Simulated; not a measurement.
# S2TlCr2, a composed functional: a self-consistent calculation at fixed positions

Program: an electronic-structure code (development build), plane waves with its own PAW datasets. The cell is a known structure type with other elements put in, at an estimated volume. It was generated, and needn't be a real material.

## Input

Lengths are in Å, energies in eV and positions fractional. Keys for the starting density, mixing and convergence are left out.

```yaml
crystal:
  lattice:
    - [0.0, 3.727151, 0.0]
    - [3.727151, 0.0, 0.0]
    - [1.863576, 1.863576, -6.45402]
  atoms:
    - { symbol: S, position: [0.3474, 0.3474, 0.3052], spin: 0.0 }
    - { symbol: S, position: [0.6526, 0.6526, 0.6948], spin: 0.0 }
    - { symbol: Tl, position: [0.0, 0.0, 0.0], spin: 0.0 }
    - { symbol: Cr, position: [0.75, 0.25, 0.5], spin: 3.0 }
    - { symbol: Cr, position: [0.25, 0.75, 0.5], spin: 3.0 }
kpoints:
  mp_grid: { grid: [5, 5, 3], shift: [0, 0, 0] }
magnetization:
  spin_polarized: true
scf:
  occupations: { method: fermi_dirac, width: 0.0533 }
hamiltonian:
  pseudopotentials: { kind: paw }
  xc:
    exchange: pbe
    correlation: pbe
    exx: { coeff: 0.188, omega: 0.11 }
basis:
  ecutwfc: 420
```

## Result

- Free energy: -20007.1334 eV per cell, -4001.4267 eV per atom (its zero depends on the PAW datasets)
- Energy extrapolated to zero smearing: -20007.1269 eV per cell
- Valence electrons: 53
- k-points at the start of the run: 24
- Spin: collinear
- Total spin moment of the cell: about 0.1 μB

Electrons near each atom are the smooth valence density's integral over a sphere (radii in Å: S 1.32, Tl 1.40, Cr 1.40). The spheres may overlap, only waves up to 11 Å⁻¹ are summed, and the values aren't ionic charges. The spin moments are the program's own, from other spheres that don't overlap.

| Atom | Electrons | Spin moment, μB |
|---|---|---|
| S 1 | 5.78 | 0.01 |
| S 2 | 5.78 | 0.01 |
| Tl 3 | 11.17 | 0.00 |
| Cr 4 | 14.02 | 2.76 |
| Cr 5 | 14.02 | -2.67 |

Long-wave Fourier components of the smooth valence density, as its integral over the cell times exp(-iG·r), in electrons:

| h k l | d, Å | Re | Im |
|---|---|---|---|
| 0 0 1 | 6.454 | -17.7 | 0.00 |
| 0 1 0 | 3.581 | 4.22 | -0.01 |
| 0 1 1 | 3.581 | 4.22 | 0.01 |
| 1 0 0 | 3.581 | 4.22 | 0.01 |
| 1 0 1 | 3.581 | 4.22 | -0.01 |
| 0 0 2 | 3.227 | 22.7 | 0.00 |
| 0 1 -1 | 2.817 | 11.0 | 0.01 |
| 1 0 -1 | 2.817 | 11.0 | -0.01 |
| 0 1 2 | 2.817 | 11.0 | -0.01 |
| 1 0 2 | 2.817 | 11.0 | 0.01 |
| 1 1 1 | 2.635 | -7.00 | 0.00 |
| 1 -1 0 | 2.635 | -7.00 | 0.00 |
| 1 1 0 | 2.440 | 20.3 | 0.00 |
| 1 1 2 | 2.440 | 20.3 | 0.00 |

This state isn't known to be the ground state.
